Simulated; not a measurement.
# Si2Co2Hg, r2SCAN: a self-consistent calculation at fixed positions

Program: an electronic-structure code (development build), plane waves with its own PAW datasets. The cell is a known structure type with other elements put in, at an estimated volume. It was generated, and needn't be a real material.

## Input

Lengths are in Å, energies in eV and positions fractional. Keys for the starting density, mixing and convergence are left out.

```yaml
crystal:
  lattice:
    - [0.0, 3.902233, 0.0]
    - [3.902233, 0.0, 0.0]
    - [1.951116, 1.951116, -4.744136]
  atoms:
    - { symbol: Si, position: [0.375, 0.375, 0.25] }
    - { symbol: Si, position: [0.625, 0.625, 0.75] }
    - { symbol: Co, position: [0.75, 0.25, 0.5] }
    - { symbol: Co, position: [0.25, 0.75, 0.5] }
    - { symbol: Hg, position: [0.0, 0.0, 0.0] }
kpoints:
  mp_grid: { grid: [5, 5, 4], shift: [0.5, 0.5, 0.5] }
magnetization:
  spin_polarized: false
scf:
  occupations: { method: fermi_dirac, width: 0.0452 }
  lower_state_search: "off"
hamiltonian:
  pseudopotentials: { kind: paw }
  xc: r2scan
basis:
  ecutwfc: 500
```

## Result

- Free energy: -25368.5081 eV per cell, -5073.7016 eV per atom (its zero depends on the PAW datasets)
- Energy extrapolated to zero smearing: -25368.4975 eV per cell
- Valence electrons: 62
- k-points at the start of the run: 30
- Spin: not polarised

Electrons near each atom are the smooth valence density's integral over a sphere (radii in Å: Si 1.40, Co 1.39, Hg 1.40). The spheres may overlap, only waves up to 11 Å⁻¹ are summed, and the values aren't ionic charges.

| Atom | Electrons |
|---|---|
| Si 1 | 3.76 |
| Si 2 | 3.76 |
| Co 3 | 17.07 |
| Co 4 | 17.07 |
| Hg 5 | 18.56 |

Long-wave Fourier components of the smooth valence density, as its integral over the cell times exp(-iG·r), in electrons:

| h k l | d, Å | Re | Im |
|---|---|---|---|
| 0 0 1 | 4.744 | -13.6 | 0.00 |
| 0 1 0 | 3.609 | 11.9 | 0.00 |
| 0 1 1 | 3.609 | 11.9 | 0.00 |
| 1 0 0 | 3.609 | 11.9 | 0.00 |
| 1 0 1 | 3.609 | 11.9 | 0.00 |
| 1 1 1 | 2.759 | -10.9 | 0.00 |
| 1 -1 0 | 2.759 | -10.9 | 0.00 |
| 0 1 2 | 2.457 | 11.0 | 0.00 |
| 0 1 -1 | 2.457 | 11.0 | 0.00 |
| 1 0 2 | 2.457 | 11.0 | 0.00 |
| 1 0 -1 | 2.457 | 11.0 | 0.00 |
| 1 1 0 | 2.385 | 31.9 | 0.00 |
| 1 1 2 | 2.385 | 31.9 | 0.00 |
| 1 -1 1 | 2.385 | 31.9 | 0.00 |

This state isn't known to be the ground state.
